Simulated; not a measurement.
# Eu4Ba2P4, r2SCAN: a self-consistent calculation at fixed positions

Program: an electronic-structure code (development build), plane waves with its own PAW datasets. The cell is a known structure type with other elements put in, at an estimated volume. It was generated, and needn't be a real material.

## Input

Lengths are in Å, energies in eV and positions fractional. Keys for the starting density, mixing and convergence are left out.

```yaml
crystal:
  lattice:
    - [4.467519, 0.0, 0.0]
    - [2.233759, -8.514881, 0.0]
    - [0.0, 0.0, -7.807277]
  atoms:
    - { symbol: Eu, position: [0.70535, 0.5893, 0.53265] }
    - { symbol: Eu, position: [0.29465, 0.4107, 0.03265] }
    - { symbol: Eu, position: [0.53542, 0.92916, 0.20223] }
    - { symbol: Eu, position: [0.46458, 0.07084, 0.70223] }
    - { symbol: Ba, position: [0.90593, 0.18814, 0.35003] }
    - { symbol: Ba, position: [0.09407, 0.81186, 0.85003] }
    - { symbol: P, position: [0.93936, 0.12128, 0.9999] }
    - { symbol: P, position: [0.06064, 0.87872, 0.4999] }
    - { symbol: P, position: [0.66727, 0.66546, 0.9285] }
    - { symbol: P, position: [0.33273, 0.33454, 0.4285] }
kpoints:
  mp_grid: { grid: [4, 2, 3], shift: [0.5, 0.0, 0.5] }
magnetization:
  spin_polarized: false
scf:
  occupations: { method: fermi_dirac }
  lower_state_search: standard
hamiltonian:
  pseudopotentials: { kind: paw }
  xc: r2scan
basis:
  ecutwfc: 500
```

## Result

- Free energy: -50063.1398 eV per cell, -5006.3140 eV per atom (its zero depends on the PAW datasets)
- Energy extrapolated to zero smearing: -50062.8200 eV per cell
- Valence electrons: 108
- k-points at the start of the run: 8
- Spin: not polarised

Electrons near each atom are the smooth valence density's integral over a sphere (radii in Å: Eu 1.40, Ba 1.40, P 1.39). The spheres may overlap, only waves up to 11 Å⁻¹ are summed, and the values aren't ionic charges.

| Atom | Electrons |
|---|---|
| Eu 1 | 14.65 |
| Eu 2 | 14.65 |
| Eu 3 | 14.74 |
| Eu 4 | 14.74 |
| Ba 5 | 7.73 |
| Ba 6 | 7.73 |
| P 7 | 4.52 |
| P 8 | 4.52 |
| P 9 | 4.66 |
| P 10 | 4.66 |

Long-wave Fourier components of the smooth valence density, as its integral over the cell times exp(-iG·r), in electrons:

| h k l | d, Å | Re | Im |
|---|---|---|---|
| 0 1 0 | 8.515 | 10.3 | 0.00 |
| 0 1 1 | 5.755 | -5.38 | -2.46 |
| 0 1 -1 | 5.755 | 5.38 | -2.46 |
| 1 0 0 | 4.321 | -18.6 | 0.00 |
| 1 1 0 | 4.321 | -18.7 | 0.00 |
| 0 2 0 | 4.257 | 15.3 | 0.00 |
| 0 0 2 | 3.904 | 8.60 | -8.16 |
| 1 0 1 | 3.781 | 2.57 | -16.8 |
| 1 0 -1 | 3.781 | -2.57 | -16.8 |
| 1 1 1 | 3.781 | -2.58 | 16.8 |
| 1 1 -1 | 3.781 | 2.58 | 16.8 |
| 0 2 1 | 3.738 | 17.7 | 19.4 |
| 0 2 -1 | 3.738 | -17.7 | 19.4 |
| 0 1 2 | 3.549 | -32.6 | -2.57 |

This state isn't known to be the ground state.
